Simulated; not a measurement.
# PdO2, PBEsol with spin-orbit coupling: a self-consistent calculation at fixed positions

Program: an electronic-structure code (development build), plane waves with its own PAW datasets. The cell is a crystal's, with a point defect. It was generated, and needn't be a real material.

## Input

Lengths are in Å, energies in eV and positions fractional. Keys for the starting density, mixing and convergence are left out.

```yaml
crystal:
  lattice:
    - [6.187083, -0.003595, -0.004961]
    - [-0.001798, 3.102772, 0.014707]
    - [3.089242, 0.023695, 5.365555]
  atoms:
    - { symbol: Pd, position: [0.021372, 0.019398, 0.00813], spin: 1, spin_axis: [0.49896, 0.00383, 0.86662] }
    - { symbol: O, position: [0.005532, 0.476164, 0.493159] }
    - { symbol: O, position: [0.514733, 0.452325, 0.521026] }
kpoints:
  mp_grid: { grid: [4, 6, 4], shift: [0.0, 0.5, 0.5] }
magnetization:
  noncollinear: true
  spin_orbit: true
scf:
  occupations: { method: gaussian, width: 0.0115 }
hamiltonian:
  pseudopotentials: { kind: paw_fr }
  xc: pbesol
basis:
  ecutwfc: 420
```

## Result

- Free energy: -8016.6991 eV per cell, -2672.2330 eV per atom (its zero depends on the PAW datasets)
- Energy extrapolated to zero smearing: -8016.6990 eV per cell
- Valence electrons: 30
- k-points at the start of the run: 96
- Spin: spinor wavefunctions
- Total spin moment of the cell: about (0.1, 4.0, 0.2) μB

Electrons near each atom are the smooth valence density's integral over a sphere (radii in Å: Pd 1.40, O 0.95). The spheres may overlap, only waves up to 11 Å⁻¹ are summed, and the values aren't ionic charges. The spin moments are the program's own, under a smooth weight round each atom that overlaps its neighbours', so an atom can show some of a neighbour's spin and they needn't add up to the total.

| Atom | Electrons | Spin moment (x, y, z), μB |
|---|---|---|
| Pd 1 | 16.67 | 0.01, 0.55, 0.02 |
| O 2 | 5.05 | 0.03, 1.57, 0.08 |
| O 3 | 5.05 | 0.03, 1.57, 0.07 |

Long-wave Fourier components of the smooth valence density, as the integral over the cell of the density times exp(-iG·r), in electrons:

| h k l | d, Å | Re | Im |
|---|---|---|---|
| 0 0 1 | 5.368 | 4.52 | -0.30 |
| 1 0 0 | 5.364 | 15.3 | -1.75 |
| 1 0 1 | 5.357 | 15.0 | -4.11 |
| 0 1 0 | 3.103 | 3.34 | -3.37 |
| 1 0 -1 | 3.100 | 11.9 | -0.48 |
| 1 0 2 | 3.096 | 11.8 | -1.05 |
| 2 0 1 | 3.094 | 2.95 | -2.31 |
| 0 1 1 | 2.697 | 18.1 | -0.44 |
| 1 -1 0 | 2.692 | 10.3 | -0.89 |
| 1 1 1 | 2.689 | 10.0 | -2.89 |
| 0 0 2 | 2.684 | 18.2 | -1.77 |
| 2 0 0 | 2.682 | 17.9 | -3.80 |
| 1 -1 1 | 2.680 | 11.0 | 0.73 |
| 1 1 0 | 2.679 | 10.1 | -2.33 |

This state isn't known to be the ground state.
